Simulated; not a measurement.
# Ir4Sr2B4, PBE: a self-consistent calculation at fixed positions

Program: an electronic-structure code (development build), plane waves with its own PAW datasets. The cell is a known structure type with other elements put in, then strained and with its atoms displaced. It was generated, and needn't be a real material.

## Input

Lengths are in Å, energies in eV and positions fractional. Keys for the starting density, mixing and convergence are left out.

```yaml
crystal:
  lattice:
    - [-0.029071, 4.824034, 3.090129]
    - [-0.008714, -4.771076, 3.007018]
    - [5.388966, -0.038036, -3.082239]
  atoms:
    - { symbol: Ir, position: [0.397313, 0.381034, 0.767628] }
    - { symbol: Ir, position: [0.62075, 0.629096, 0.222933] }
    - { symbol: Ir, position: [0.417004, 0.916758, 0.780266] }
    - { symbol: Ir, position: [0.051925, 0.589002, 0.236329] }
    - { symbol: Sr, position: [0.017243, 0.010823, 0.954165] }
    - { symbol: Sr, position: [0.763655, 0.263206, 0.51415] }
    - { symbol: B, position: [0.317705, 0.633525, 0.962786] }
    - { symbol: B, position: [0.655181, 0.291981, 0.99016] }
    - { symbol: B, position: [0.47358, 0.583841, 0.519057] }
    - { symbol: B, position: [0.075277, 0.91653, 0.529064] }
kpoints:
  mp_grid: { grid: [4, 4, 4], shift: [0.0, 0.0, 0.0] }
magnetization:
  spin_polarized: false
scf:
  occupations: { method: fermi_dirac }
  lower_state_search: "off"
hamiltonian:
  pseudopotentials: { kind: paw }
  xc: pbe
basis:
  ecutwfc: 420
```

## Result

- Free energy: -55455.2853 eV per cell, -5545.5285 eV per atom (its zero depends on the PAW datasets)
- Energy extrapolated to zero smearing: -55455.2429 eV per cell
- Valence electrons: 100
- k-points at the start of the run: 36
- Spin: not polarised

Electrons near each atom are the smooth valence density's integral over a sphere (radii in Å: Ir 1.40, Sr 1.40, B 1.15). The spheres may overlap, only waves up to 11 Å⁻¹ are summed, and the values aren't ionic charges.

| Atom | Electrons |
|---|---|
| Ir 1 | 16.65 |
| Ir 2 | 16.43 |
| Ir 3 | 16.57 |
| Ir 4 | 16.22 |
| Sr 5 | 8.18 |
| Sr 6 | 8.11 |
| B 7 | 3.31 |
| B 8 | 4.05 |
| B 9 | 2.67 |
| B 10 | 2.98 |

Long-wave Fourier components of the smooth valence density, as its integral over the cell times exp(-iG·r), in electrons:

| h k l | d, Å | Re | Im |
|---|---|---|---|
| 0 0 1 | 5.370 | 7.64 | 4.02 |
| 1 -1 0 | 4.797 | 0.79 | -4.17 |
| 1 0 -1 | 4.694 | -19.6 | 16.1 |
| 1 0 0 | 4.647 | -14.2 | -5.19 |
| 0 1 -1 | 4.626 | -15.6 | -17.5 |
| 0 1 0 | 4.596 | -14.5 | 8.72 |
| 1 -1 -1 | 3.585 | 7.80 | -1.06 |
| 1 -1 1 | 3.570 | 5.82 | 1.14 |
| 1 1 -1 | 3.048 | 1.84 | -5.96 |
| 1 0 -2 | 2.964 | 9.78 | 12.5 |
| 0 1 -2 | 2.942 | 13.5 | -20.9 |
| 1 0 1 | 2.929 | 14.0 | -21.9 |
| 0 1 1 | 2.920 | 16.4 | 21.4 |
| 2 -1 -1 | 2.763 | -1.64 | -10.7 |

This state isn't known to be the ground state.
